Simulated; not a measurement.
# O4I2Bi2Li2, PBE: a self-consistent calculation at fixed positions

Program: an electronic-structure code (development build), plane waves with its own PAW datasets. The cell is a known structure type with other elements put in, then strained and with its atoms displaced. It was generated, and needn't be a real material.

## Input

Lengths are in Å, energies in eV and positions fractional. Keys for the starting density, mixing and convergence are left out.

```yaml
crystal:
  lattice:
    - [5.600992, -0.006707, 0.185965]
    - [2.80827, -6.573616, 0.164464]
    - [-0.178955, 0.059349, -5.485983]
  atoms:
    - { symbol: O, position: [0.234781, 0.995345, 0.970464] }
    - { symbol: O, position: [0.767899, 0.980899, 0.483453] }
    - { symbol: O, position: [0.765117, 0.99034, 0.968767] }
    - { symbol: O, position: [0.202649, 0.013717, 0.525062] }
    - { symbol: I, position: [0.701823, 0.540423, 0.70247] }
    - { symbol: I, position: [0.241488, 0.496587, 0.241379] }
    - { symbol: Bi, position: [0.067791, 0.870247, 0.744263] }
    - { symbol: Bi, position: [0.918427, 0.189618, 0.26089] }
    - { symbol: Li, position: [0.404902, 0.203557, 0.739786] }
    - { symbol: Li, position: [0.590581, 0.757754, 0.261018] }
kpoints:
  mp_grid: { grid: [4, 3, 4], shift: [0.5, 0.0, 0.0] }
magnetization:
  spin_polarized: true
scf:
  occupations: { method: methfessel_paxton, width: 0.088 }
hamiltonian:
  pseudopotentials: { kind: paw }
  xc: pbe
basis:
  ecutwfc: 420
```

## Result

- Free energy: -42495.5362 eV per cell, -4249.5536 eV per atom (its zero depends on the PAW datasets)
- Energy extrapolated to zero smearing: -42495.5371 eV per cell
- Valence electrons: 94
- k-points at the start of the run: 24
- Spin: collinear
- Total spin moment of the cell: about -0.4 μB

Electrons near each atom are the smooth valence density's integral over a sphere (radii in Å: O 0.95, I 1.40, Bi 1.40, Li 1.40). The spheres may overlap, only waves up to 11 Å⁻¹ are summed, and the values aren't ionic charges. The spin moments are the program's own, from other spheres that don't overlap.

| Atom | Electrons | Spin moment, μB |
|---|---|---|
| O 1 | 5.67 | -0.04 |
| O 2 | 5.56 | -0.15 |
| O 3 | 5.57 | -0.12 |
| O 4 | 5.72 | -0.01 |
| I 5 | 15.10 | 0.00 |
| I 6 | 15.11 | 0.00 |
| Bi 7 | 13.39 | -0.01 |
| Bi 8 | 12.66 | 0.00 |
| Li 9 | 2.40 | 0.00 |
| Li 10 | 2.36 | 0.00 |

Long-wave Fourier components of the smooth valence density, as its integral over the cell times exp(-iG·r), in electrons:

| h k l | d, Å | Re | Im |
|---|---|---|---|
| 0 1 0 | 6.569 | 7.60 | 1.74 |
| 0 0 1 | 5.476 | -5.07 | 1.77 |
| 1 1 0 | 5.148 | 18.0 | -3.13 |
| 1 0 0 | 5.143 | 16.4 | 0.47 |
| 0 1 -1 | 4.252 | 18.7 | -7.37 |
| 0 1 1 | 4.162 | -13.7 | 6.64 |
| 1 1 -1 | 3.887 | -13.5 | 1.69 |
| 1 0 -1 | 3.850 | 10.4 | -1.09 |
| 1 0 1 | 3.655 | -11.3 | -7.63 |
| 1 1 1 | 3.628 | 10.9 | 6.96 |
| 1 2 0 | 3.450 | 6.56 | 0.18 |
| 1 -1 0 | 3.446 | 12.6 | 2.06 |
| 0 2 0 | 3.284 | 29.0 | -1.80 |
| 1 2 -1 | 2.998 | 35.9 | -8.80 |

This state isn't known to be the ground state.
